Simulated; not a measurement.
# YAs2Rb, r2SCAN: a self-consistent calculation at fixed positions

Program: an electronic-structure code (development build), plane waves with its own PAW datasets. The cell is a known structure type with other elements put in, at an estimated volume. It was generated, and needn't be a real material.

## Input

Lengths are in Å, energies in eV and positions fractional. Keys for the starting density, mixing and convergence are left out.

```yaml
crystal:
  lattice:
    - [2.00133, 3.466401, 0.0]
    - [-2.00133, 3.466401, 0.0]
    - [0.0, -2.310934, 7.549897]
  atoms:
    - { symbol: "Y", position: [0.5, 0.5, 0.5] }
    - { symbol: As, position: [0.2309, 0.2309, 0.6927] }
    - { symbol: As, position: [0.7691, 0.7691, 0.3073] }
    - { symbol: Rb, position: [0.0, 0.0, 0.0] }
kpoints:
  mp_grid: { grid: [5, 5, 3], shift: [0.5, 0.5, 0.0] }
magnetization:
  spin_polarized: false
scf:
  occupations: { method: fermi_dirac }
  lower_state_search: "off"
hamiltonian:
  pseudopotentials: { kind: paw }
  xc: r2scan
basis:
  ecutwfc: 500
```

## Result

- Free energy: -16869.3180 eV per cell, -4217.3295 eV per atom (its zero depends on the PAW datasets)
- Energy extrapolated to zero smearing: -16869.2623 eV per cell
- Valence electrons: 50
- k-points at the start of the run: 24
- Spin: not polarised

Electrons near each atom are the smooth valence density's integral over a sphere (radii in Å: Y 1.40, As 1.40, Rb 1.40). The spheres may overlap, only waves up to 11 Å⁻¹ are summed, and the values aren't ionic charges.

| Atom | Electrons |
|---|---|
| Y 1 | 9.11 |
| As 2 | 14.15 |
| As 3 | 14.15 |
| Rb 4 | 7.54 |

Long-wave Fourier components of the smooth valence density, as its integral over the cell times exp(-iG·r), in electrons:

| h k l | d, Å | Re | Im |
|---|---|---|---|
| 0 0 1 | 7.550 | -11.7 | 0.00 |
| 0 0 2 | 3.775 | -5.53 | 0.00 |
| 0 1 0 | 3.426 | 1.49 | 0.00 |
| 1 0 0 | 3.426 | 1.49 | 0.00 |
| 1 1 -1 | 3.426 | 1.48 | 0.00 |
| 0 1 -1 | 3.315 | -10.3 | 0.00 |
| 1 0 -1 | 3.315 | -10.3 | 0.00 |
| 1 1 0 | 3.315 | -10.3 | 0.00 |
| 0 1 1 | 2.956 | 27.0 | 0.00 |
| 1 0 1 | 2.956 | 27.0 | 0.00 |
| 1 1 -2 | 2.956 | 27.0 | 0.00 |
| 0 1 -2 | 2.753 | 9.70 | 0.00 |
| 1 0 -2 | 2.753 | 9.70 | 0.00 |
| 1 1 1 | 2.753 | 9.71 | 0.00 |

This state isn't known to be the ground state.
